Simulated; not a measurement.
# ScH, PBE: a self-consistent calculation at fixed positions

Program: an electronic-structure code (development build), plane waves with its own PAW datasets. The cell is a known structure type with other elements put in, then strained and with its atoms displaced. It was generated, and needn't be a real material.

## Input

Lengths are in Å, energies in eV and positions fractional. Keys for the starting density, mixing and convergence are left out.

```yaml
crystal:
  lattice:
    - [0.026353, 2.258105, 2.188675]
    - [2.191738, 0.027309, 2.187718]
    - [2.180898, 2.246308, 0.03815]
  atoms:
    - { symbol: Sc, position: [0.032449, 0.995851, 0.04148] }
    - { symbol: H, position: [0.459585, 0.613673, 0.479809] }
kpoints:
  mp_grid: { grid: [7, 7, 7], shift: [0.0, 0.5, 0.0] }
magnetization:
  spin_polarized: false
scf:
  occupations: { method: fermi_dirac, width: 0.0609 }
  lower_state_search: "off"
hamiltonian:
  pseudopotentials: { kind: paw }
  xc: pbe
basis:
  ecutwfc: 420
```

## Result

- Free energy: -2152.1694 eV per cell, -1076.0847 eV per atom (its zero depends on the PAW datasets)
- Energy extrapolated to zero smearing: -2152.1600 eV per cell
- Valence electrons: 12
- k-points at the start of the run: 172
- Spin: not polarised

Electrons near each atom are the smooth valence density's integral over a sphere (radii in Å: Sc 1.40, H 0.66). The spheres may overlap, only waves up to 11 Å⁻¹ are summed, and the values aren't ionic charges.

| Atom | Electrons |
|---|---|
| Sc 1 | 9.87 |
| H 2 | 0.70 |

Long-wave Fourier components of the smooth valence density, as its integral over the cell times exp(-iG·r), in electrons:

| h k l | d, Å | Re | Im |
|---|---|---|---|
| 1 1 1 | 2.568 | 4.43 | -2.15 |
| 1 0 0 | 2.526 | 4.74 | -1.27 |
| 0 1 0 | 2.526 | 4.98 | 0.57 |
| 0 0 1 | 2.508 | 4.62 | -1.48 |
| 1 0 1 | 2.238 | 4.69 | -1.87 |
| 0 1 1 | 2.173 | 4.85 | -1.36 |
| 1 1 0 | 2.169 | 4.92 | -1.05 |
| 2 1 1 | 1.571 | 2.47 | -1.65 |
| 1 1 2 | 1.564 | 2.34 | -1.79 |
| 1 -1 0 | 1.554 | 2.74 | -0.37 |
| 1 2 1 | 1.548 | 2.55 | -1.30 |
| 0 1 -1 | 1.544 | 2.68 | 0.53 |
| 1 0 -1 | 1.522 | 2.78 | 0.18 |
| 2 1 2 | 1.353 | 0.91 | -1.41 |

This state isn't known to be the ground state.
